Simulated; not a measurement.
# CsZn4P3, a composed functional: a self-consistent calculation at fixed positions

Program: an electronic-structure code (development build), plane waves with its own PAW datasets. The cell is a known structure type with other elements put in, at an estimated volume. It was generated, and needn't be a real material.

## Input

Lengths are in Å, energies in eV and positions fractional. Keys for the starting density, mixing and convergence are left out.

```yaml
crystal:
  lattice:
    - [4.09798, 0.0, 0.0]
    - [0.0, 4.09798, 0.0]
    - [0.0, 0.0, 10.164946]
  atoms:
    - { symbol: Cs, position: [0.0, 0.0, 0.5] }
    - { symbol: Zn, position: [0.0, 0.5, 0.15773] }
    - { symbol: Zn, position: [0.5, 0.0, 0.15773] }
    - { symbol: Zn, position: [0.0, 0.5, 0.84227] }
    - { symbol: Zn, position: [0.5, 0.0, 0.84227] }
    - { symbol: P, position: [0.5, 0.5, 0.28642] }
    - { symbol: P, position: [0.5, 0.5, 0.71358] }
    - { symbol: P, position: [0.0, 0.0, 0.0] }
kpoints:
  mp_grid: { grid: [5, 5, 2], shift: [0.5, 0.5, 0.5] }
magnetization:
  spin_polarized: false
scf:
  occupations: { method: fermi_dirac }
  lower_state_search: "off"
hamiltonian:
  pseudopotentials: { kind: paw }
  xc: { exchange: { rpbe: 0.37, slater: 0.63 }, correlation: lyp }
basis:
  ecutwfc: 420
```

## Result

- Free energy: -20733.8283 eV per cell, -2591.7285 eV per atom (its zero depends on the PAW datasets)
- Energy extrapolated to zero smearing: -20733.8274 eV per cell
- Valence electrons: 72
- k-points at the start of the run: 6
- Spin: not polarised

Electrons near each atom are the smooth valence density's integral over a sphere (radii in Å: Cs 1.40, Zn 1.40, P 1.39). The spheres may overlap, only waves up to 11 Å⁻¹ are summed, and the values aren't ionic charges.

| Atom | Electrons |
|---|---|
| Cs 1 | 6.62 |
| Zn 2 | 11.31 |
| Zn 3 | 11.31 |
| Zn 4 | 11.31 |
| Zn 5 | 11.31 |
| P 6 | 4.54 |
| P 7 | 4.54 |
| P 8 | 4.61 |

Long-wave Fourier components of the smooth valence density, as its integral over the cell times exp(-iG·r), in electrons:

| h k l | d, Å | Re | Im |
|---|---|---|---|
| 0 0 1 | 10.165 | 19.7 | 0.00 |
| 0 0 2 | 5.082 | -13.6 | 0.00 |
| 0 1 0 | 4.098 | 1.69 | 0.00 |
| 1 0 0 | 4.098 | 1.69 | 0.00 |
| 0 1 1 | 3.801 | -0.43 | 0.00 |
| 0 1 -1 | 3.801 | -0.43 | 0.00 |
| 1 0 1 | 3.801 | -0.43 | 0.00 |
| 1 0 -1 | 3.801 | -0.43 | 0.00 |
| 0 0 3 | 3.388 | -33.8 | 0.00 |
| 0 1 2 | 3.190 | 9.06 | 0.00 |
| 0 1 -2 | 3.190 | 9.06 | 0.00 |
| 1 0 2 | 3.190 | 9.06 | 0.00 |
| 1 0 -2 | 3.190 | 9.06 | 0.00 |
| 1 1 0 | 2.898 | -25.2 | 0.00 |

This state isn't known to be the ground state.
